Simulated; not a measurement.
# KP3Ir4, HSE06: a self-consistent calculation at fixed positions

Program: an electronic-structure code (development build), plane waves with its own PAW datasets. The cell is a known structure type with other elements put in, then strained and with its atoms displaced. It was generated, and needn't be a real material.

## Input

Lengths are in Å, energies in eV and positions fractional. Keys for the starting density, mixing and convergence are left out.

```yaml
crystal:
  lattice:
    - [3.955015, 0.002515, -0.000837]
    - [0.002515, 3.950389, -0.011729]
    - [-0.002117, -0.029666, 10.05564]
  atoms:
    - { symbol: K, position: [0.048746, 0.063726, 0.489012] }
    - { symbol: P, position: [0.554652, 0.544646, 0.316588] }
    - { symbol: P, position: [0.493524, 0.506974, 0.725515] }
    - { symbol: P, position: [0.068441, 0.022707, 0.999246] }
    - { symbol: Ir, position: [0.956605, 0.531845, 0.147059] }
    - { symbol: Ir, position: [0.524191, 0.037437, 0.167936] }
    - { symbol: Ir, position: [0.020716, 0.452845, 0.844157] }
    - { symbol: Ir, position: [0.436789, 0.024037, 0.827978] }
kpoints:
  mp_grid: { grid: [3, 3, 1], shift: [0, 0, 0] }
magnetization:
  spin_polarized: false
scf:
  occupations: { method: cold, width: 0.0487 }
hamiltonian:
  pseudopotentials: { kind: paw }
  xc: hse06
basis:
  ecutwfc: 420
```

## Result

The hybrid ran on the mesh above. Its free energy and density were then corrected to a 5×5×2 mesh, by adding the change that a PBE run showed between the two meshes.

- Free energy: -51555.7583 eV per cell, -6444.4698 eV per atom (its zero depends on the PAW datasets)
- Valence electrons: 92
- k-points at the start of the run: 5
- Spin: not polarised

Electrons near each atom are the smooth valence density's integral over a sphere (radii in Å: K 1.40, P 1.39, Ir 1.40). The spheres may overlap, only waves up to 11 Å⁻¹ are summed, and the values aren't ionic charges.

| Atom | Electrons |
|---|---|
| K 1 | 7.84 |
| P 2 | 4.63 |
| P 3 | 5.45 |
| P 4 | 5.15 |
| Ir 5 | 16.06 |
| Ir 6 | 16.03 |
| Ir 7 | 16.41 |
| Ir 8 | 16.55 |

Long-wave Fourier components of the smooth valence density, as its integral over the cell times exp(-iG·r), in electrons:

| h k l | d, Å | Re | Im |
|---|---|---|---|
| 0 0 1 | 10.056 | 27.9 | 0.47 |
| 0 0 2 | 5.028 | -19.3 | 1.59 |
| 1 0 0 | 3.955 | 3.47 | -3.42 |
| 0 1 0 | 3.950 | 3.23 | -7.83 |
| 0 1 -1 | 3.684 | -8.03 | -0.57 |
| 1 0 -1 | 3.681 | -9.70 | -0.23 |
| 1 0 1 | 3.680 | 10.6 | 0.73 |
| 0 1 1 | 3.669 | 0.58 | -1.52 |
| 0 0 3 | 3.352 | -43.0 | -4.96 |
| 0 1 -2 | 3.115 | 1.15 | -0.38 |
| 1 0 -2 | 3.109 | 4.95 | -2.12 |
| 1 0 2 | 3.108 | 21.7 | -0.66 |
| 0 1 2 | 3.097 | 8.95 | 0.48 |
| 1 1 0 | 2.797 | -28.3 | -5.81 |

This state isn't known to be the ground state.
